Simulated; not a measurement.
# Tb2O2Te, LDA: a self-consistent calculation at fixed positions

Program: an electronic-structure code (development build), plane waves with its own PAW datasets. The cell is a known structure type with other elements put in, at an estimated volume. It was generated, and needn't be a real material.

## Input

Lengths are in Å, energies in eV and positions fractional. Keys for the starting density, mixing and convergence are left out.

```yaml
crystal:
  lattice:
    - [2.00384641, 3.47076024, 0.0]
    - [-2.00384641, 3.47076024, 0.0]
    - [0.0, 0.0, 7.01493871]
  atoms:
    - { symbol: Tb, position: [0.3333, 0.3334, 0.29] }
    - { symbol: Tb, position: [0.6667, 0.6666, 0.71] }
    - { symbol: O, position: [0.3333, 0.3334, 0.62] }
    - { symbol: O, position: [0.6667, 0.6666, 0.38] }
    - { symbol: Te, position: [0.0, 0.0, 0.0] }
kpoints:
  mp_grid: { grid: [5, 5, 3], shift: [0.0, 0.0, 0.0] }
magnetization:
  spin_polarized: false
scf:
  occupations: { method: fermi_dirac }
  lower_state_search: "off"
hamiltonian:
  pseudopotentials: { kind: paw }
  xc: lda
basis:
  ecutwfc: 420
```

## Result

- Free energy: -27404.0171 eV per cell, -5480.8034 eV per atom (its zero depends on the PAW datasets)
- Energy extrapolated to zero smearing: -27403.2564 eV per cell
- Valence electrons: 66
- k-points at the start of the run: 24
- Spin: not polarised

Electrons near each atom are the smooth valence density's integral over a sphere (radii in Å: Tb 1.40, O 0.95, Te 1.40). The spheres may overlap, only waves up to 11 Å⁻¹ are summed, and the values aren't ionic charges.

| Atom | Electrons |
|---|---|
| Tb 1 | 16.88 |
| Tb 2 | 16.88 |
| O 3 | 5.58 |
| O 4 | 5.58 |
| Te 5 | 14.29 |

Long-wave Fourier components of the smooth valence density, as its integral over the cell times exp(-iG·r), in electrons:

| h k l | d, Å | Re | Im |
|---|---|---|---|
| 0 0 1 | 7.015 | -2.48 | 0.00 |
| 0 0 2 | 3.507 | -11.4 | 0.00 |
| 0 1 0 | 3.471 | -7.22 | 0.00 |
| 1 1 0 | 3.471 | -7.20 | 0.00 |
| 1 0 0 | 3.471 | -7.20 | 0.00 |
| 0 1 1 | 3.111 | 1.55 | 0.00 |
| 0 1 -1 | 3.111 | 30.6 | 0.00 |
| 1 1 1 | 3.111 | 30.6 | 0.00 |
| 1 1 -1 | 3.111 | 1.54 | 0.00 |
| 1 0 1 | 3.111 | 1.54 | 0.00 |
| 1 0 -1 | 3.111 | 30.6 | 0.00 |
| 0 1 2 | 2.467 | 17.6 | 0.00 |
| 0 1 -2 | 2.467 | 14.6 | 0.00 |
| 1 0 2 | 2.467 | 17.6 | 0.00 |

This state isn't known to be the ground state.
